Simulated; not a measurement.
# LuMn6Ge6, r2SCAN: a self-consistent calculation at fixed positions

Program: an electronic-structure code (development build), plane waves with its own PAW datasets. The cell is a slab in vacuum. It was generated, and needn't be a real material.

## Input

Lengths are in Å, energies in eV and positions fractional. Keys for the starting density, mixing and convergence are left out.

```yaml
crystal:
  lattice:
    - [9.442432, 0.0, 0.0]
    - [1.420664, -4.899, 0.0]
    - [0.0, 0.0, 13.268971]
  atoms:
    - { symbol: Lu, position: [0.881871, 0.812732, 0.146236] }
    - { symbol: Mn, position: [0.189807, 0.914993, 0.077417] }
    - { symbol: Mn, position: [0.186224, 0.401522, 0.067373] }
    - { symbol: Mn, position: [0.072252, 0.207771, 0.218571] }
    - { symbol: Mn, position: [0.696073, 0.402844, 0.070975] }
    - { symbol: Mn, position: [0.575032, 0.212963, 0.222835] }
    - { symbol: Mn, position: [0.573431, 0.722103, 0.221815] }
    - { symbol: Ge, position: [0.415039, 0.547357, 0.096427] }
    - { symbol: Ge, position: [0.340736, 0.087457, 0.191443] }
    - { symbol: Ge, position: [0.800639, 0.350796, 0.243226] }
    - { symbol: Ge, position: [0.963334, 0.273607, 0.04912] }
    - { symbol: Ge, position: [0.141558, 0.679698, 0.247873] }
    - { symbol: Ge, position: [0.624033, 0.944049, 0.044403] }
kpoints:
  mp_grid: { grid: [2, 4, 1], shift: [0.5, 0.5, 0.0] }
magnetization:
  spin_polarized: false
scf:
  occupations: { method: gaussian, width: 0.0245 }
  lower_state_search: "off"
hamiltonian:
  pseudopotentials: { kind: paw }
  xc: r2scan
basis:
  ecutwfc: 500
```

## Result

- Free energy: -63972.0310 eV per cell, -4920.9255 eV per atom (its zero depends on the PAW datasets)
- Energy extrapolated to zero smearing: -63972.0294 eV per cell
- Valence electrons: 199
- k-points at the start of the run: 4
- Spin: not polarised

Electrons near each atom are the smooth valence density's integral over a sphere (radii in Å: Lu 1.40, Mn 1.40, Ge 1.40). The spheres may overlap, only waves up to 11 Å⁻¹ are summed, and the values aren't ionic charges.

| Atom | Electrons |
|---|---|
| Lu 1 | 22.93 |
| Mn 2 | 14.73 |
| Mn 3 | 14.60 |
| Mn 4 | 14.65 |
| Mn 5 | 14.55 |
| Mn 6 | 14.55 |
| Mn 7 | 14.56 |
| Ge 8 | 13.05 |
| Ge 9 | 13.15 |
| Ge 10 | 13.13 |
| Ge 11 | 13.19 |
| Ge 12 | 12.82 |
| Ge 13 | 12.82 |

Long-wave Fourier components of the smooth valence density, as its integral over the cell times exp(-iG·r), in electrons:

| h k l | d, Å | Re | Im |
|---|---|---|---|
| 0 0 1 | 13.269 | 105 | -138 |
| 1 0 0 | 9.069 | 8.31 | 6.38 |
| 1 0 1 | 7.487 | 10.5 | -2.82 |
| 1 0 -1 | 7.487 | 0.74 | 6.34 |
| 0 0 2 | 6.635 | -28.3 | -105 |
| 1 0 2 | 5.355 | 3.05 | -8.96 |
| 1 0 -2 | 5.355 | 1.80 | 1.07 |
| 1 1 0 | 4.921 | 2.52 | -9.54 |
| 0 1 0 | 4.899 | -1.62 | -10.2 |
| 1 1 1 | 4.614 | -4.98 | -6.48 |
| 1 1 -1 | 4.614 | 4.97 | -2.40 |
| 0 1 1 | 4.596 | -5.28 | -5.19 |
| 0 1 -1 | 4.596 | 4.23 | -4.83 |
| 2 0 0 | 4.534 | -3.68 | -25.2 |

This state isn't known to be the ground state.
